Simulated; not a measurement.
# Zr3In, HSE06 with spin-orbit coupling: a self-consistent calculation at fixed positions

Program: an electronic-structure code (development build), plane waves with its own PAW datasets. The cell is strained, with displaced atoms. It was generated, and needn't be a real material.

## Input

Lengths are in Å, energies in eV and positions fractional. Keys for the starting density, mixing and convergence are left out.

```yaml
crystal:
  lattice:
    - [4.324705, -0.0459, -0.008189]
    - [-0.0459, 4.31894, 0.009897]
    - [-0.008189, 0.009897, 4.238201]
  atoms:
    - { symbol: Zr, position: [0.070007, 0.516538, 0.513945] }
    - { symbol: Zr, position: [0.528156, 0.06266, 0.556611] }
    - { symbol: Zr, position: [0.485972, 0.489042, 0.011495] }
    - { symbol: In, position: [0.002748, 0.048586, 0.045955] }
kpoints:
  mp_grid: { grid: [3, 3, 3], shift: [0, 0, 0] }
magnetization:
  noncollinear: true
  spin_orbit: true
scf:
  occupations: { method: fermi_dirac }
hamiltonian:
  pseudopotentials: { kind: paw_fr }
  xc: hse06
basis:
  ecutwfc: 420
```

## Result

The hybrid ran on the mesh above. Its free energy and density were then corrected to a 4×4×4 mesh, by adding the change that a PBE run showed between the two meshes.

- Free energy: -18154.6291 eV per cell, -4538.6573 eV per atom (its zero depends on the PAW datasets)
- Valence electrons: 49
- k-points at the start of the run: 14
- Spin: spinor wavefunctions, with every site's spin moment under 0.01 μB

Electrons near each atom are the smooth valence density's integral over a sphere (radii in Å: Zr 1.40, In 1.40). The spheres may overlap, only waves up to 11 Å⁻¹ are summed, and the values aren't ionic charges.

| Atom | Electrons |
|---|---|
| Zr 1 | 10.30 |
| Zr 2 | 10.30 |
| Zr 3 | 10.37 |
| In 4 | 11.88 |

Long-wave Fourier components of the smooth valence density, as its integral over the cell times exp(-iG·r), in electrons:

| h k l | d, Å | Re | Im |
|---|---|---|---|
| 1 0 0 | 4.324 | 0.78 | -3.03 |
| 0 1 0 | 4.318 | 0.40 | -5.93 |
| 0 0 1 | 4.238 | 1.59 | 0.24 |
| 1 -1 0 | 3.088 | 1.91 | 3.03 |
| 1 0 -1 | 3.032 | 1.80 | 4.26 |
| 0 1 1 | 3.032 | 1.92 | -1.33 |
| 1 1 0 | 3.023 | 3.08 | 4.86 |
| 1 0 1 | 3.021 | 1.37 | -2.42 |
| 0 1 -1 | 3.018 | 1.79 | -0.80 |
| 1 -1 -1 | 2.503 | 18.2 | 5.22 |
| 1 -1 1 | 2.489 | 19.5 | -2.76 |
| 1 1 1 | 2.462 | 15.9 | -9.42 |
| 1 1 -1 | 2.461 | 19.0 | -2.16 |
| 2 0 0 | 2.162 | 14.7 | -3.52 |

This state isn't known to be the ground state.
